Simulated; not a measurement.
# Nd2Ga2, PBEsol: a self-consistent calculation at fixed positions

Program: an electronic-structure code (development build), plane waves with its own PAW datasets. The cell matches entry 1522779 of the Crystallography Open Database, at 0.960 times its volume per atom.

## Input

Lengths are in Å, energies in eV and positions fractional. Keys for the starting density, mixing and convergence are left out.

```yaml
crystal:
  lattice:
    - [2.1875568, 5.53917989, 0.0]
    - [2.1875568, -5.53917989, 0.0]
    - [0.0, 0.0, -4.12552989]
  atoms:
    - { symbol: Nd, position: [0.1421, 0.8579, 0.75], spin: 3, spin_axis: [0.0, 0.0, -1.0] }
    - { symbol: Nd, position: [0.8579, 0.1421, 0.25], spin: -3, spin_axis: [0.0, 0.0, -1.0] }
    - { symbol: Ga, position: [0.4237, 0.5763, 0.75] }
    - { symbol: Ga, position: [0.5763, 0.4237, 0.25] }
kpoints:
  mp_grid: { grid: [5, 5, 4], shift: [0.5, 0.5, 0.0] }
magnetization:
  noncollinear: true
  spin_orbit: false
scf:
  occupations: { method: cold, width: 0.0337 }
hamiltonian:
  pseudopotentials: { kind: paw }
  xc: pbesol
basis:
  ecutwfc: 420
```

## Result

- Free energy: -21959.3438 eV per cell, -5489.8360 eV per atom (its zero depends on the PAW datasets)
- Energy extrapolated to zero smearing: -21959.3432 eV per cell
- Valence electrons: 54
- k-points at the start of the run: 27
- Spin: spinor wavefunctions
- Total spin moment of the cell: about (0.0, 0.0, 0.0) μB

Electrons near each atom are the smooth valence density's integral over a sphere (radii in Å: Nd 1.40, Ga 1.40). The spheres may overlap, only waves up to 11 Å⁻¹ are summed, and the values aren't ionic charges. The spin moments are the program's own, under a smooth weight round each atom that overlaps its neighbours', so an atom can show some of a neighbour's spin and they needn't add up to the total.

| Atom | Electrons | Spin moment (x, y, z), μB |
|---|---|---|
| Nd 1 | 11.57 | 0.00, 0.00, -3.06 |
| Nd 2 | 11.57 | 0.00, 0.00, 3.06 |
| Ga 3 | 12.17 | 0.00, 0.00, 0.02 |
| Ga 4 | 12.17 | 0.00, 0.00, -0.02 |

Long-wave Fourier components of the smooth valence density, as its integral over the cell times exp(-iG·r), in electrons:

| h k l | d, Å | Re | Im |
|---|---|---|---|
| 1 -1 0 | 5.539 | 8.69 | 0.00 |
| 0 1 0 | 4.069 | -7.40 | 0.00 |
| 1 0 0 | 4.069 | -7.40 | 0.00 |
| 1 -1 1 | 3.309 | -1.46 | 0.00 |
| 1 -1 -1 | 3.309 | 1.46 | 0.00 |
| 0 1 1 | 2.897 | -18.0 | 0.00 |
| 0 1 -1 | 2.897 | 18.0 | 0.00 |
| 1 0 1 | 2.897 | 18.0 | 0.00 |
| 1 0 -1 | 2.897 | -18.0 | 0.00 |
| 1 -2 0 | 2.822 | -13.1 | 0.00 |
| 2 -1 0 | 2.822 | -13.1 | 0.00 |
| 2 -2 0 | 2.770 | -16.9 | 0.00 |
| 1 -2 1 | 2.329 | 19.2 | 0.00 |
| 1 -2 -1 | 2.329 | -19.2 | 0.00 |

This state isn't known to be the ground state. An open f shell has many self-consistent states, and a run often ends in a higher one.
